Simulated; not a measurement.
# Pd4Sb2Ca4, PBE: a self-consistent calculation at fixed positions

Program: an electronic-structure code (development build), plane waves with its own PAW datasets. The cell is a known structure type with other elements put in, at an estimated volume. It was generated, and needn't be a real material.

## Input

Lengths are in Å, energies in eV and positions fractional. Keys for the starting density, mixing and convergence are left out.

```yaml
crystal:
  lattice:
    - [-5.171686, 0.0, 2.87257]
    - [0.0, 0.0, 5.745139]
    - [0.0, 7.913291, 2.87257]
  atoms:
    - { symbol: Pd, position: [0.82116, 0.56043, 0.25272] }
    - { symbol: Pd, position: [0.17884, 0.63431, 0.74728] }
    - { symbol: Pd, position: [0.67884, 0.63159, 0.75272] }
    - { symbol: Pd, position: [0.32116, 0.06315, 0.24728] }
    - { symbol: Sb, position: [0.0, 0.3574, 0.0] }
    - { symbol: Sb, position: [0.5, 0.6074, 0.5] }
    - { symbol: Ca, position: [0.83136, 0.97979, 0.40606] }
    - { symbol: Ca, position: [0.16864, 0.21721, 0.59394] }
    - { symbol: Ca, position: [0.66864, 0.06115, 0.90606] }
    - { symbol: Ca, position: [0.33136, 0.63585, 0.09394] }
kpoints:
  mp_grid: { grid: [4, 4, 3], shift: [0.5, 0.0, 0.0] }
magnetization:
  spin_polarized: false
scf:
  occupations: { method: fermi_dirac }
  lower_state_search: "off"
hamiltonian:
  pseudopotentials: { kind: paw }
  xc: pbe
basis:
  ecutwfc: 420
```

## Result

- Free energy: -48135.7403 eV per cell, -4813.5740 eV per atom (its zero depends on the PAW datasets)
- Energy extrapolated to zero smearing: -48135.6370 eV per cell
- Valence electrons: 142
- k-points at the start of the run: 16
- Spin: not polarised

Electrons near each atom are the smooth valence density's integral over a sphere (radii in Å: Pd 1.40, Sb 1.40, Ca 1.40). The spheres may overlap, only waves up to 11 Å⁻¹ are summed, and the values aren't ionic charges.

| Atom | Electrons |
|---|---|
| Pd 1 | 17.39 |
| Pd 2 | 17.39 |
| Pd 3 | 17.39 |
| Pd 4 | 17.39 |
| Sb 5 | 13.35 |
| Sb 6 | 13.35 |
| Ca 7 | 8.41 |
| Ca 8 | 8.41 |
| Ca 9 | 8.41 |
| Ca 10 | 8.41 |

Long-wave Fourier components of the smooth valence density, as its integral over the cell times exp(-iG·r), in electrons:

| h k l | d, Å | Re | Im |
|---|---|---|---|
| 0 1 0 | 4.787 | -26.0 | 16.7 |
| 0 1 1 | 4.787 | -16.7 | -26.0 |
| 1 1 0 | 4.787 | -16.7 | -26.0 |
| 1 1 1 | 4.787 | -26.0 | 16.7 |
| 1 0 1 | 4.329 | 10.6 | 0.00 |
| 1 0 -1 | 4.329 | 10.6 | 0.00 |
| 0 0 2 | 3.957 | -23.7 | 0.00 |
| 1 1 2 | 3.638 | 9.04 | 6.98 |
| 1 1 -1 | 3.638 | 6.98 | -9.03 |
| 0 1 2 | 3.638 | 6.98 | -9.04 |
| 0 1 -1 | 3.638 | 9.03 | 6.98 |
| 1 0 -2 | 3.143 | 20.2 | 0.00 |
| 1 0 2 | 3.143 | -20.2 | 0.00 |
| 1 -1 0 | 2.906 | 2.36 | 3.81 |

This state isn't known to be the ground state.
